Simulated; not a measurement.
# GdH3, PBE: a self-consistent calculation at fixed positions

Program: an electronic-structure code (development build), plane waves with its own PAW datasets. The system is an isolated atom, molecule or cluster in a periodic box.

## Input

Lengths are in Å, energies in eV and positions fractional. Keys for the starting density, mixing and convergence are left out.

```yaml
crystal:
  lattice:
    - [12.286973, 0.0, 0.0]
    - [0.0, 12.286973, 0.0]
    - [0.0, 0.0, 12.286973]
  atoms:
    - { symbol: Gd, position: [0.5, 0.5, 0.5] }
    - { symbol: H, position: [0.670542866, 0.5, 0.5] }
    - { symbol: H, position: [0.414728567, 0.647694455, 0.5] }
    - { symbol: H, position: [0.414728567, 0.352305545, 0.5] }
kpoints:
  mp_grid: { grid: [1, 1, 1], shift: [0.0, 0.0, 0.0] }
magnetization:
  spin_polarized: false
scf:
  occupations: { method: fermi_dirac }
  lower_state_search: "off"
hamiltonian:
  pseudopotentials: { kind: paw }
  xc: pbe
total_charge: 1
basis:
  ecutwfc: 420
```

## Result

- Free energy: -9363.4072 eV per cell, -2340.8518 eV per atom (its zero depends on the PAW datasets)
- Energy extrapolated to zero smearing: -9363.0562 eV per cell
- Valence electrons: 20
- k-points at the start of the run: 1
- Spin: not polarised

Electrons near each atom are the smooth valence density's integral over a sphere (radii in Å: Gd 1.40, H 0.66). The spheres may overlap, only waves up to 11 Å⁻¹ are summed, and the values aren't ionic charges.

| Atom | Electrons |
|---|---|
| Gd 1 | 15.69 |
| H 2 | 0.56 |
| H 3 | 0.56 |
| H 4 | 0.56 |

Long-wave Fourier components of the smooth valence density, as its integral over the cell times exp(-iG·r), in electrons:

| h k l | d, Å | Re | Im |
|---|---|---|---|
| 0 0 1 | 12.287 | -19.5 | 0.00 |
| 0 1 0 | 12.287 | -18.5 | 0.00 |
| 1 0 0 | 12.287 | -18.5 | -0.15 |
| 0 1 1 | 8.688 | 18.0 | 0.00 |
| 0 1 -1 | 8.688 | 18.0 | 0.00 |
| 1 0 1 | 8.688 | 18.0 | 0.15 |
| 1 0 -1 | 8.688 | 18.0 | 0.15 |
| 1 1 0 | 8.688 | 17.2 | -0.28 |
| 1 -1 0 | 8.688 | 17.2 | -0.28 |
| 1 1 1 | 7.094 | -16.8 | 0.27 |
| 1 1 -1 | 7.094 | -16.8 | 0.27 |
| 1 -1 1 | 7.094 | -16.8 | 0.27 |
| 1 -1 -1 | 7.094 | -16.8 | 0.27 |
| 0 0 2 | 6.144 | 18.0 | 0.00 |

This state isn't known to be the ground state.
